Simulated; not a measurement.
# Cr2Te2, PBEsol with spin-orbit coupling: a self-consistent calculation at fixed positions

Program: an electronic-structure code (development build), plane waves with its own PAW datasets. The cell is a known structure type with other elements put in, at an estimated volume, with no exact symmetry. It was generated, and needn't be a real material.

## Input

Lengths are in Å, energies in eV and positions fractional. Keys for the starting density, mixing and convergence are left out.

```yaml
crystal:
  lattice:
    - [3.978777, -0.006238, 0.023111]
    - [-1.994791, 3.441517, -0.018908]
    - [0.036058, -0.013245, 6.168223]
  atoms:
    - { symbol: Cr, position: [0.992774, 0.987728, 0.016034], spin: 1.79, spin_axis: [0.0, 0.0, 1.0] }
    - { symbol: Cr, position: [0.027508, 0.007648, 0.506692], spin: 1.79, spin_axis: [0.64841, 0.0, -0.76129] }
    - { symbol: Te, position: [0.343593, 0.678966, 0.248642] }
    - { symbol: Te, position: [0.683467, 0.319108, 0.736708] }
kpoints:
  mp_grid: { grid: [5, 5, 3], shift: [0.5, 0.0, 0.5] }
magnetization:
  noncollinear: true
  spin_orbit: true
scf:
  occupations: { method: gaussian, width: 0.0494 }
hamiltonian:
  pseudopotentials: { kind: paw_fr }
  xc: pbesol
basis:
  ecutwfc: 420
```

## Result

The moments were held by a constraint that the input above leaves out: spin_locking {"lock_directions": true}.

- Free energy: -20506.4917 eV per cell, -5126.6229 eV per atom (its zero depends on the PAW datasets)
- Energy extrapolated to zero smearing: -20506.4892 eV per cell
- Valence electrons: 60
- k-points at the start of the run: 75
- Spin: spinor wavefunctions
- Total spin moment of the cell: about (2.0, 0.0, 1.0) μB

Electrons near each atom are the smooth valence density's integral over a sphere (radii in Å: Cr 1.40, Te 1.40). The spheres may overlap, only waves up to 11 Å⁻¹ are summed, and the values aren't ionic charges. The spin moments are the program's own, under a smooth weight round each atom that overlaps its neighbours', so an atom can show some of a neighbour's spin and they needn't add up to the total.

| Atom | Electrons | Spin moment (x, y, z), μB |
|---|---|---|
| Cr 1 | 13.19 | 0.00, 0.00, 3.00 |
| Cr 2 | 13.26 | 1.81, 0.00, -2.12 |
| Te 3 | 14.29 | -0.02, 0.00, 0.00 |
| Te 4 | 14.26 | -0.02, 0.00, -0.01 |

Long-wave Fourier components of the smooth valence density, as its integral over the cell times exp(-iG·r), in electrons:

| h k l | d, Å | Re | Im |
|---|---|---|---|
| 0 0 1 | 6.168 | -1.09 | -0.78 |
| 1 -1 0 | 3.448 | 8.04 | -0.47 |
| 1 0 0 | 3.439 | 10.1 | -0.43 |
| 0 1 0 | 3.438 | 11.4 | 0.24 |
| 0 0 2 | 3.084 | -0.23 | -4.53 |
| 1 -1 1 | 3.026 | 15.7 | -0.38 |
| 1 0 1 | 3.014 | -15.9 | 2.13 |
| 0 1 -1 | 3.009 | -16.8 | 2.42 |
| 0 1 1 | 2.998 | 17.3 | 1.53 |
| 1 -1 -1 | 2.994 | -14.6 | 3.45 |
| 1 0 -1 | 2.994 | 16.6 | 0.43 |
| 1 -1 2 | 2.313 | 22.5 | -3.38 |
| 1 0 2 | 2.305 | 22.8 | -3.09 |
| 0 1 -2 | 2.301 | 22.0 | 1.80 |
